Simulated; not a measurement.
# Li2GeTeO6, PBE: a self-consistent calculation at fixed positions

Program: an electronic-structure code (development build), plane waves with its own PAW datasets. The cell matches entry 7710433 of the Crystallography Open Database, at 1.011 times its volume per atom.

## Input

Lengths are in Å, energies in eV and positions fractional. Keys for the starting density, mixing and convergence are left out.

```yaml
crystal:
  lattice:
    - [2.506957, 4.342174, 0.0]
    - [-2.506957, 4.342174, 0.0]
    - [0.0, -2.894783, 4.795463]
  atoms:
    - { symbol: Li, position: [0.30167, 0.30167, 0.90501] }
    - { symbol: Li, position: [0.03233, 0.03233, 0.09699] }
    - { symbol: Ge, position: [0.50701, 0.50701, 0.52103] }
    - { symbol: Te, position: [0.82695, 0.82695, 0.48085] }
    - { symbol: O, position: [0.873, 0.617, 0.725] }
    - { symbol: O, position: [0.235, 0.873, 0.725] }
    - { symbol: O, position: [0.617, 0.235, 0.725] }
    - { symbol: O, position: [0.103, 0.455, 0.275] }
    - { symbol: O, position: [0.717, 0.103, 0.275] }
    - { symbol: O, position: [0.455, 0.717, 0.275] }
kpoints:
  mp_grid: { grid: [4, 4, 4], shift: [0.0, 0.0, 0.0] }
magnetization:
  spin_polarized: false
scf:
  occupations: { method: fermi_dirac }
  lower_state_search: "off"
hamiltonian:
  pseudopotentials: { kind: paw }
  xc: pbe
basis:
  ecutwfc: 420
```

## Result

- Free energy: -15089.7060 eV per cell, -1508.9706 eV per atom (its zero depends on the PAW datasets)
- Energy extrapolated to zero smearing: -15089.7060 eV per cell
- Valence electrons: 72
- k-points at the start of the run: 14
- Spin: not polarised

Electrons near each atom are the smooth valence density's integral over a sphere (radii in Å: Li 1.40, Ge 1.40, Te 1.40, O 0.95). The spheres may overlap, only waves up to 11 Å⁻¹ are summed, and the values aren't ionic charges.

| Atom | Electrons |
|---|---|
| Li 1 | 3.03 |
| Li 2 | 3.10 |
| Ge 3 | 14.38 |
| Te 4 | 15.37 |
| O 5 | 5.78 |
| O 6 | 5.78 |
| O 7 | 5.78 |
| O 8 | 5.78 |
| O 9 | 5.78 |
| O 10 | 5.78 |

Long-wave Fourier components of the smooth valence density, as its integral over the cell times exp(-iG·r), in electrons:

| h k l | d, Å | Re | Im |
|---|---|---|---|
| 0 0 1 | 4.795 | -24.9 | 0.05 |
| 0 1 0 | 4.157 | -5.88 | 10.6 |
| 1 0 0 | 4.157 | -5.88 | 10.6 |
| 1 1 -1 | 4.157 | -5.88 | -10.6 |
| 0 1 -1 | 3.717 | 6.35 | -10.7 |
| 1 0 -1 | 3.717 | 6.35 | -10.7 |
| 1 1 0 | 3.717 | 6.35 | 10.7 |
| 0 1 1 | 2.770 | 6.59 | -11.1 |
| 1 0 1 | 2.770 | 6.59 | -11.1 |
| 1 1 -2 | 2.770 | 6.59 | 11.1 |
| 1 2 -1 | 2.507 | 8.48 | 0.08 |
| 1 -1 0 | 2.507 | 8.48 | 0.08 |
| 2 1 -1 | 2.507 | 8.48 | -0.08 |
| 0 1 -2 | 2.398 | -3.22 | 3.87 |

This state isn't known to be the ground state.
